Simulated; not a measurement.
# Be7C4, a composed functional: a self-consistent calculation at fixed positions

Program: an electronic-structure code (development build), plane waves with its own PAW datasets. The cell is a crystal's, with a point defect. It was generated, and needn't be a real material.

## Input

Lengths are in Å, energies in eV and positions fractional. Keys for the starting density, mixing and convergence are left out.

```yaml
crystal:
  lattice:
    - [-4.442585, 2.091822, 2.304673]
    - [2.166587, -2.081441, 4.489554]
    - [2.291727, 2.223988, 0.008703]
  atoms:
    - { symbol: Be, position: [0.109055, 0.177355, 0.556379] }
    - { symbol: Be, position: [0.634205, 0.937435, 0.788825] }
    - { symbol: Be, position: [0.640376, 0.44202, 0.297608] }
    - { symbol: Be, position: [0.399947, 0.573517, 0.712019] }
    - { symbol: Be, position: [0.382837, 0.076447, 0.198182] }
    - { symbol: Be, position: [0.889339, 0.313762, 0.961707] }
    - { symbol: Be, position: [0.861918, 0.813206, 0.418899] }
    - { symbol: C, position: [0.010695, 0.989896, 0.01877] }
    - { symbol: C, position: [0.004088, 0.492935, 0.514399] }
    - { symbol: C, position: [0.496314, 0.745889, 0.260893] }
    - { symbol: C, position: [0.498488, 0.258011, 0.739329] }
kpoints:
  mp_grid: { grid: [4, 4, 6], shift: [0.5, 0.0, 0.5] }
magnetization:
  spin_polarized: false
scf:
  occupations: { method: fermi_dirac, width: 0.0426 }
  lower_state_search: "off"
hamiltonian:
  pseudopotentials: { kind: paw }
  xc:
    exchange: { pbe: { weight: 1.0, kappa: 0.961, mu: 0.1218 } }
    correlation: lda
basis:
  ecutwfc: 420
```

## Result

- Free energy: -1653.9474 eV per cell, -150.3589 eV per atom (its zero depends on the PAW datasets)
- Energy extrapolated to zero smearing: -1653.9391 eV per cell
- Valence electrons: 30
- k-points at the start of the run: 48
- Spin: not polarised

Electrons near each atom are the smooth valence density's integral over a sphere (radii in Å: Be 1.31, C 1.06). The spheres may overlap, only waves up to 11 Å⁻¹ are summed, and the values aren't ionic charges.

| Atom | Electrons |
|---|---|
| Be 1 | 2.84 |
| Be 2 | 2.75 |
| Be 3 | 2.88 |
| Be 4 | 2.72 |
| Be 5 | 2.70 |
| Be 6 | 2.75 |
| Be 7 | 2.68 |
| C 8 | 3.88 |
| C 9 | 3.80 |
| C 10 | 3.95 |
| C 11 | 3.99 |

Long-wave Fourier components of the smooth valence density, as its integral over the cell times exp(-iG·r), in electrons:

| h k l | d, Å | Re | Im |
|---|---|---|---|
| 0 1 0 | 5.359 | 0.25 | -1.07 |
| 1 0 0 | 5.103 | -0.83 | 0.88 |
| 1 -1 0 | 3.947 | 1.18 | 0.35 |
| 1 1 0 | 3.487 | -0.04 | -1.02 |
| 1 0 -1 | 3.066 | -0.16 | 0.22 |
| 0 0 1 | 3.027 | -0.80 | -0.04 |
| 1 -1 -1 | 2.727 | 0.37 | 0.13 |
| 0 2 0 | 2.680 | 0.15 | 0.73 |
| 0 1 -1 | 2.657 | 0.07 | 0.34 |
| 0 1 1 | 2.615 | 8.01 | -0.60 |
| 1 1 -1 | 2.600 | 8.33 | 0.14 |
| 2 0 0 | 2.552 | 8.11 | 0.07 |
| 1 -2 0 | 2.503 | 7.78 | -0.73 |
| 2 -1 0 | 2.423 | 0.03 | -0.12 |

This state isn't known to be the ground state.
